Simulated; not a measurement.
# ReF6Rb2, r2SCAN: a self-consistent calculation at fixed positions

Program: an electronic-structure code (development build), plane waves with its own PAW datasets. The cell is strained, with displaced atoms. It was generated, and needn't be a real material.

## Input

Lengths are in Å, energies in eV and positions fractional. Keys for the starting density, mixing and convergence are left out.

```yaml
crystal:
  lattice:
    - [2.911893, 5.033196, -0.014364]
    - [-2.932474, 5.045079, -0.006098]
    - [-0.006508, -0.0093, 4.591656]
  atoms:
    - { symbol: Re, position: [0.98898, 0.999419, 0.991301] }
    - { symbol: F, position: [0.314304, 0.845837, 0.215062] }
    - { symbol: F, position: [0.828464, 0.323869, 0.21712] }
    - { symbol: F, position: [0.845571, 0.84162, 0.212159] }
    - { symbol: F, position: [0.164668, 0.152518, 0.770739] }
    - { symbol: F, position: [0.157906, 0.682108, 0.77482] }
    - { symbol: F, position: [0.689042, 0.154934, 0.784729] }
    - { symbol: Rb, position: [0.340825, 0.332441, 0.298554] }
    - { symbol: Rb, position: [0.655209, 0.667367, 0.70037] }
kpoints:
  mp_grid: { grid: [4, 4, 4], shift: [0.5, 0.0, 0.5] }
magnetization:
  spin_polarized: false
scf:
  occupations: { method: fermi_dirac }
  lower_state_search: "off"
hamiltonian:
  pseudopotentials: { kind: paw }
  xc: r2scan
basis:
  ecutwfc: 500
```

## Result

- Free energy: -22300.4934 eV per cell, -2477.8326 eV per atom (its zero depends on the PAW datasets)
- Energy extrapolated to zero smearing: -22300.3047 eV per cell
- Valence electrons: 75
- k-points at the start of the run: 32
- Spin: not polarised

Electrons near each atom are the smooth valence density's integral over a sphere (radii in Å: Re 1.40, F 0.96, Rb 1.40). The spheres may overlap, only waves up to 11 Å⁻¹ are summed, and the values aren't ionic charges.

| Atom | Electrons |
|---|---|
| Re 1 | 14.97 |
| F 2 | 6.79 |
| F 3 | 6.78 |
| F 4 | 6.84 |
| F 5 | 6.78 |
| F 6 | 6.81 |
| F 7 | 6.87 |
| Rb 8 | 7.48 |
| Rb 9 | 7.48 |

Long-wave Fourier components of the smooth valence density, as the integral over the cell of the density times exp(-iG·r), in electrons:

| h k l | d, Å | Re | Im |
|---|---|---|---|
| 0 1 0 | 5.065 | 14.1 | 0.26 |
| 1 0 0 | 5.047 | 13.0 | 0.75 |
| 1 1 0 | 5.039 | 14.8 | 0.82 |
| 0 0 1 | 4.592 | 14.7 | 0.74 |
| 1 0 -1 | 3.404 | 10.5 | 0.66 |
| 0 1 1 | 3.402 | 12.6 | 1.18 |
| 0 1 -1 | 3.401 | 11.7 | -0.58 |
| 1 1 -1 | 3.401 | 12.4 | 0.74 |
| 1 0 1 | 3.389 | 13.2 | 2.15 |
| 1 1 1 | 3.387 | 11.6 | 1.32 |
| 1 -1 0 | 2.922 | 5.38 | -0.52 |
| 1 2 0 | 2.918 | 5.34 | 0.44 |
| 2 1 0 | 2.907 | 5.25 | 2.79 |
| 0 2 0 | 2.532 | -10.1 | 0.17 |

This state isn't known to be the ground state.
